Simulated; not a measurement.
# Ge2P2, r2SCAN: a self-consistent calculation at fixed positions

Program: an electronic-structure code (development build), plane waves with its own PAW datasets. The cell is a known structure type with other elements put in, then strained and with its atoms displaced. It was generated, and needn't be a real material.

## Input

Lengths are in Å, energies in eV and positions fractional. Keys for the starting density, mixing and convergence are left out.

```yaml
crystal:
  lattice:
    - [1.658079, 2.868983, -0.000342]
    - [-1.658427, 2.869185, -0.001422]
    - [0.002114, -0.001992, 6.479973]
  atoms:
    - { symbol: Ge, position: [0.005156, 0.994259, 0.997275] }
    - { symbol: Ge, position: [0.975502, 0.032319, 0.49652] }
    - { symbol: P, position: [0.339382, 0.339082, 0.244873] }
    - { symbol: P, position: [0.700028, 0.659836, 0.755484] }
kpoints:
  mp_grid: { grid: [6, 6, 3], shift: [0.0, 0.0, 0.0] }
magnetization:
  spin_polarized: false
scf:
  occupations: { method: gaussian, width: 0.0553 }
  lower_state_search: "off"
hamiltonian:
  pseudopotentials: { kind: paw }
  xc: r2scan
basis:
  ecutwfc: 500
```

## Result

- Free energy: -10122.5219 eV per cell, -2530.6305 eV per atom (its zero depends on the PAW datasets)
- Energy extrapolated to zero smearing: -10122.5198 eV per cell
- Valence electrons: 38
- k-points at the start of the run: 56
- Spin: not polarised

Electrons near each atom are the smooth valence density's integral over a sphere (radii in Å: Ge 1.40, P 1.39). The spheres may overlap, only waves up to 11 Å⁻¹ are summed, and the values aren't ionic charges.

| Atom | Electrons |
|---|---|
| Ge 1 | 13.17 |
| Ge 2 | 13.06 |
| P 3 | 4.81 |
| P 4 | 4.80 |

Long-wave Fourier components of the smooth valence density, as the integral over the cell of the density times exp(-iG·r), in electrons:

| h k l | d, Å | Re | Im |
|---|---|---|---|
| 0 0 1 | 6.480 | 0.27 | -0.06 |
| 0 0 2 | 3.240 | 15.9 | 0.80 |
| 0 1 0 | 2.872 | 16.9 | -1.57 |
| 1 0 0 | 2.871 | 17.4 | 1.31 |
| 1 1 0 | 2.869 | 17.1 | -0.22 |
| 0 1 -1 | 2.626 | 2.35 | 2.16 |
| 1 0 1 | 2.625 | -2.19 | -1.40 |
| 1 0 -1 | 2.625 | 2.33 | -1.88 |
| 0 1 1 | 2.624 | -2.07 | 2.07 |
| 1 1 -1 | 2.624 | -2.16 | 0.77 |
| 1 1 1 | 2.623 | 2.09 | 0.17 |
| 0 0 3 | 2.160 | -0.11 | -0.10 |
| 0 1 -2 | 2.150 | 15.8 | -1.86 |
| 1 0 2 | 2.149 | 15.6 | 1.48 |

This state isn't known to be the ground state.
